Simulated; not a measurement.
# O4Bi2K2, PBE: a self-consistent calculation at fixed positions

Program: an electronic-structure code (development build), plane waves with its own PAW datasets. The cell is strained, with displaced atoms. It was generated, and needn't be a real material.

## Input

Lengths are in Å, energies in eV and positions fractional. Keys for the starting density, mixing and convergence are left out.

```yaml
crystal:
  lattice:
    - [3.822486, 3.988251, -0.024633]
    - [3.837504, -4.003132, 0.017405]
    - [3.348904, 0.019573, -4.752826]
  atoms:
    - { symbol: O, position: [0.504517, 0.894235, 0.768359] }
    - { symbol: O, position: [0.08002, 0.458363, 0.747356] }
    - { symbol: O, position: [0.514281, 0.090255, 0.244408] }
    - { symbol: O, position: [0.931088, 0.568847, 0.207996] }
    - { symbol: Bi, position: [0.135144, 0.886671, 0.736963] }
    - { symbol: Bi, position: [0.866268, 0.177982, 0.229439] }
    - { symbol: K, position: [0.63329, 0.384379, 0.751732] }
    - { symbol: K, position: [0.41677, 0.614573, 0.224907] }
kpoints:
  mp_grid: { grid: [4, 4, 4], shift: [0.5, 0.5, 0.5] }
magnetization:
  spin_polarized: false
scf:
  occupations: { method: fermi_dirac }
  lower_state_search: "off"
hamiltonian:
  pseudopotentials: { kind: paw }
  xc: pbe
basis:
  ecutwfc: 420
```

## Result

- Free energy: -30137.8560 eV per cell, -3767.2320 eV per atom (its zero depends on the PAW datasets)
- Energy extrapolated to zero smearing: -30137.8559 eV per cell
- Valence electrons: 72
- k-points at the start of the run: 32
- Spin: not polarised

Electrons near each atom are the smooth valence density's integral over a sphere (radii in Å: O 0.95, Bi 1.40, K 1.40). The spheres may overlap, only waves up to 11 Å⁻¹ are summed, and the values aren't ionic charges.

| Atom | Electrons |
|---|---|
| O 1 | 5.60 |
| O 2 | 5.56 |
| O 3 | 5.70 |
| O 4 | 5.62 |
| Bi 5 | 12.71 |
| Bi 6 | 13.02 |
| K 7 | 7.97 |
| K 8 | 7.98 |

Long-wave Fourier components of the smooth valence density, as the integral over the cell of the density times exp(-iG·r), in electrons:

| h k l | d, Å | Re | Im |
|---|---|---|---|
| 0 1 0 | 4.949 | 1.66 | -1.47 |
| 1 0 0 | 4.904 | 3.07 | 1.93 |
| 0 0 1 | 4.750 | 3.81 | 0.29 |
| 1 0 1 | 4.636 | 12.7 | 3.08 |
| 0 1 1 | 4.617 | -12.0 | 2.32 |
| 1 -1 0 | 3.995 | -17.4 | -0.41 |
| 1 1 1 | 3.811 | 2.62 | -0.31 |
| 1 1 0 | 3.129 | 9.64 | -3.79 |
| 1 -1 1 | 3.074 | 12.3 | 3.15 |
| 1 -1 -1 | 3.041 | -15.1 | 0.04 |
| 0 1 -1 | 2.847 | 6.08 | -1.75 |
| 1 1 2 | 2.837 | -8.76 | 0.63 |
| 1 0 -1 | 2.825 | -9.33 | 0.48 |
| 0 2 1 | 2.761 | -35.1 | 3.11 |

This state isn't known to be the ground state.
